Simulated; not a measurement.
# Ce2Pb4, PBE +U: a self-consistent calculation at fixed positions

Program: an electronic-structure code (development build), plane waves with its own PAW datasets. The cell is a known structure type with other elements put in, at an estimated volume. It was generated, and needn't be a real material.

## Input

Lengths are in Å, energies in eV and positions fractional. Keys for the starting density, mixing and convergence are left out.

```yaml
crystal:
  lattice:
    - [4.25172359, 4.25172359, 0.0]
    - [6.37758589, 2.1258623, -4.87375166]
    - [2.1258623, 6.37758589, -4.87375166]
  atoms:
    - { symbol: Ce, position: [0.0, 0.0, 0.0] }
    - { symbol: Ce, position: [0.5, 0.5, 0.5] }
    - { symbol: Pb, position: [0.166, 0.167, 0.167] }
    - { symbol: Pb, position: [0.666, 0.667, 0.667] }
    - { symbol: Pb, position: [0.334, 0.333, 0.333] }
    - { symbol: Pb, position: [0.834, 0.833, 0.833] }
kpoints:
  mp_grid: { grid: [5, 4, 4], shift: [0.0, 0.5, 0.5] }
magnetization:
  spin_polarized: true
scf:
  occupations: { method: fermi_dirac, width: 0.058 }
hamiltonian:
  pseudopotentials: { kind: paw }
  xc: pbe
  hubbard:
    projectors: all-electron-ortho-atomic
    sites: [{ species: Ce, l: f, u: 6.28, j: 0.92 }]
basis:
  ecutwfc: 420
```

## Result

- Free energy: -60776.4608 eV per cell, -10129.4101 eV per atom (its zero depends on the PAW datasets)
- Energy extrapolated to zero smearing: -60776.4196 eV per cell
- Valence electrons: 80
- k-points at the start of the run: 26
- Spin: collinear
- Total spin moment of the cell: about 2.8 μB

Electrons near each atom are the smooth valence density's integral over a sphere (radii in Å: Ce 1.40, Pb 1.40). The spheres may overlap, only waves up to 11 Å⁻¹ are summed, and the values aren't ionic charges. The spin moments are the program's own, from other spheres that don't overlap.

| Atom | Electrons | Spin moment, μB |
|---|---|---|
| Ce 1 | 9.34 | 1.11 |
| Ce 2 | 9.34 | 1.11 |
| Pb 3 | 12.10 | 0.03 |
| Pb 4 | 12.10 | 0.03 |
| Pb 5 | 12.10 | 0.03 |
| Pb 6 | 12.10 | 0.03 |

Long-wave Fourier components of the smooth valence density, as its integral over the cell times exp(-iG·r), in electrons:

| h k l | d, Å | Re | Im |
|---|---|---|---|
| 0 1 1 | 4.874 | -5.69 | 0.00 |
| 1 2 1 | 3.897 | -5.74 | 0.00 |
| 1 0 1 | 3.897 | -5.74 | 0.00 |
| 1 1 0 | 3.897 | -5.74 | 0.00 |
| 1 1 2 | 3.897 | -5.74 | 0.00 |
| 0 1 -1 | 3.006 | 39.1 | 0.00 |
| 2 2 2 | 3.006 | 39.1 | 0.00 |
| 1 3 2 | 2.582 | 31.8 | 0.00 |
| 1 -1 0 | 2.582 | 31.8 | 0.00 |
| 1 0 -1 | 2.582 | 31.8 | 0.00 |
| 1 2 3 | 2.582 | 31.8 | 0.00 |
| 2 1 1 | 2.559 | -5.75 | 0.00 |
| 0 2 0 | 2.559 | -5.75 | 0.00 |
| 2 3 3 | 2.559 | -5.74 | 0.00 |

This state isn't known to be the ground state. An open f shell has many self-consistent states, and a run often ends in a higher one.
